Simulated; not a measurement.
# ErTe, a composed functional: a self-consistent calculation at fixed positions

Program: an electronic-structure code (development build), plane waves with its own PAW datasets. The cell is a known structure type with other elements put in, at an estimated volume. It was generated, and needn't be a real material.

## Input

Lengths are in Å, energies in eV and positions fractional. Keys for the starting density, mixing and convergence are left out.

```yaml
crystal:
  lattice:
    - [0.0, 3.106838, 3.106838]
    - [3.106838, 0.0, 3.106838]
    - [3.106838, 3.106838, 0.0]
  atoms:
    - { symbol: Er, position: [0.0, 0.0, 0.0], spin: 3.0 }
    - { symbol: Te, position: [0.5, 0.5, 0.5] }
kpoints:
  mp_grid: { grid: [3, 3, 3], shift: [0, 0, 0] }
magnetization:
  spin_polarized: true
scf:
  occupations: { method: fermi_dirac }
hamiltonian:
  pseudopotentials: { kind: paw }
  xc:
    exchange: pbe
    correlation: pbe
    exx: [{ coeff: 0.23, omega: 1.12 }, { coeff: 0.032 }]
basis:
  ecutwfc: 420
```

## Result

The hybrid ran on the mesh above. Its free energy and density were then corrected to a 5×5×5 mesh, by adding the change that a PBE run showed between the two meshes.

- Free energy: -19073.0830 eV per cell, -9536.5415 eV per atom (its zero depends on the PAW datasets)
- Valence electrons: 38
- Spin: collinear
- Total spin moment of the cell: about 2.3 μB

Electrons near each atom are the smooth valence density's integral over a sphere (radii in Å: Er 1.40, Te 1.40). The spheres may overlap, only waves up to 11 Å⁻¹ are summed, and the values aren't ionic charges. The spin moments are the program's own, from other spheres that don't overlap.

| Atom | Electrons | Spin moment, μB |
|---|---|---|
| Er 1 | 19.93 | 2.48 |
| Te 2 | 14.29 | -0.01 |

Long-wave Fourier components of the smooth valence density, as its integral over the cell times exp(-iG·r), in electrons:

| h k l | d, Å | Re | Im |
|---|---|---|---|
| 0 0 1 | 3.587 | 5.21 | 0.00 |
| 0 1 0 | 3.587 | 5.21 | 0.00 |
| 1 0 0 | 3.587 | 5.21 | 0.00 |
| 1 1 1 | 3.587 | 5.21 | 0.00 |
| 0 1 1 | 3.107 | 24.5 | 0.00 |
| 1 0 1 | 3.107 | 24.6 | 0.00 |
| 1 1 0 | 3.107 | 24.5 | 0.00 |
| 0 1 -1 | 2.197 | 18.1 | 0.00 |
| 1 0 -1 | 2.197 | 18.1 | 0.00 |
| 1 1 2 | 2.197 | 18.1 | 0.00 |
| 1 2 1 | 2.197 | 18.1 | 0.00 |
| 1 -1 0 | 2.197 | 18.1 | 0.00 |
| 2 1 1 | 2.197 | 18.1 | 0.00 |
| 1 1 -1 | 1.873 | 4.11 | 0.00 |

This state isn't known to be the ground state. An open f shell has many self-consistent states, and a run often ends in a higher one.
